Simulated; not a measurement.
# Hg2, a composed functional: a self-consistent calculation at fixed positions

Program: an electronic-structure code (development build), plane waves with its own PAW datasets. The cell is a crystal's, with a point defect. It was generated, and needn't be a real material.

## Input

Lengths are in Å, energies in eV and positions fractional. Keys for the starting density, mixing and convergence are left out.

```yaml
crystal:
  lattice:
    - [4.881883, -0.016561, 0.057424]
    - [-2.455284, 4.249735, 0.020212]
    - [0.041134, 0.040466, 3.538083]
  atoms:
    - { symbol: Hg, position: [0.304503, 0.635394, 0.486051] }
    - { symbol: Hg, position: [0.692941, 0.341627, 0.454939] }
kpoints:
  mp_grid: { grid: [4, 4, 5], shift: [0.5, 0.5, 0.5] }
magnetization:
  spin_polarized: false
scf:
  occupations: { method: methfessel_paxton, width: 0.046 }
  lower_state_search: "off"
hamiltonian:
  pseudopotentials: { kind: paw }
  xc: { exchange: { rpbe: 0.46, pbe: 0.54 }, correlation: lyp }
basis:
  ecutwfc: 420
```

## Result

- Free energy: -27611.0281 eV per cell, -13805.5140 eV per atom (its zero depends on the PAW datasets)
- Energy extrapolated to zero smearing: -27611.0281 eV per cell
- Valence electrons: 40
- k-points at the start of the run: 40
- Spin: not polarised

Electrons near each atom are the smooth valence density's integral over a sphere (radii in Å: Hg 1.40). The spheres may overlap, only waves up to 11 Å⁻¹ are summed, and the values aren't ionic charges.

| Atom | Electrons |
|---|---|
| Hg 1 | 18.59 |
| Hg 2 | 18.59 |

Long-wave Fourier components of the smooth valence density, as its integral over the cell times exp(-iG·r), in electrons:

| h k l | d, Å | Re | Im |
|---|---|---|---|
| 1 -1 0 | 4.244 | -16.8 | 1.08 |
| 0 1 0 | 4.240 | -18.7 | -1.35 |
| 1 0 0 | 4.217 | -10.7 | -0.09 |
| 0 0 1 | 3.537 | -27.6 | -5.17 |
| 1 0 1 | 2.753 | 9.85 | 1.93 |
| 0 1 1 | 2.747 | 11.7 | 3.08 |
| 1 -1 1 | 2.729 | 10.4 | 1.27 |
| 1 -1 -1 | 2.705 | 13.7 | -3.50 |
| 0 1 -1 | 2.686 | 15.3 | -1.74 |
| 1 0 -1 | 2.668 | 5.53 | -0.99 |
| 1 -2 0 | 2.454 | 20.3 | -2.79 |
| 2 -1 0 | 2.440 | 19.9 | -1.12 |
| 1 1 0 | 2.439 | 19.4 | 1.56 |
| 2 -2 0 | 2.122 | -6.94 | 0.90 |

This state isn't known to be the ground state.
